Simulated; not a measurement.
# Si, a composed functional: a self-consistent calculation at fixed positions

Program: an electronic-structure code (development build), plane waves with its own PAW datasets. The system is an isolated atom, molecule or cluster in a periodic box.

## Input

Lengths are in Å, energies in eV and positions fractional. Keys for the starting density, mixing and convergence are left out.

```yaml
crystal:
  lattice:
    - [9.837127, 0.0, 0.0]
    - [0.0, 10.528244, 0.0]
    - [0.0, 0.0, 8.313862]
  atoms:
    - { symbol: Si, position: [0.417545, 0.906946, 0.48784] }
kpoints:
  mp_grid: { grid: [1, 1, 1], shift: [0.0, 0.0, 0.0] }
magnetization:
  spin_polarized: false
scf:
  occupations: { method: fermi_dirac }
  lower_state_search: "off"
hamiltonian:
  pseudopotentials: { kind: paw }
  xc: { exchange: { b88: 0.76, slater: 0.24 }, correlation: lda }
basis:
  ecutwfc: 420
```

## Result

- Free energy: -637.8961 eV per cell, -637.8961 eV per atom (its zero depends on the PAW datasets)
- Energy extrapolated to zero smearing: -637.7052 eV per cell
- Valence electrons: 4
- k-points at the start of the run: 1
- Spin: not polarised

Electrons near each atom are the smooth valence density's integral over a sphere (radii in Å: Si 1.40). The spheres may overlap, only waves up to 11 Å⁻¹ are summed, and the values aren't ionic charges.

| Atom | Electrons |
|---|---|
| Si 1 | 2.55 |

Long-wave Fourier components of the smooth valence density, as its integral over the cell times exp(-iG·r), in electrons:

| h k l | d, Å | Re | Im |
|---|---|---|---|
| 0 1 0 | 10.528 | 2.95 | 1.96 |
| 1 0 0 | 9.837 | -3.03 | -1.72 |
| 0 0 1 | 8.314 | -3.30 | -0.25 |
| 1 1 0 | 7.188 | -1.39 | -2.76 |
| 1 -1 0 | 7.188 | -3.09 | 0.21 |
| 0 1 1 | 6.525 | -2.32 | -1.80 |
| 0 1 -1 | 6.525 | -2.57 | -1.43 |
| 1 0 1 | 6.350 | 2.39 | 1.62 |
| 1 0 -1 | 6.350 | 2.61 | 1.24 |
| 1 1 1 | 5.437 | 0.98 | 2.38 |
| 1 1 -1 | 5.437 | 1.33 | 2.20 |
| 1 -1 1 | 5.437 | 2.57 | 0.03 |
| 1 -1 -1 | 5.437 | 2.55 | -0.37 |
| 0 2 0 | 5.264 | 0.97 | 2.29 |

This state isn't known to be the ground state.
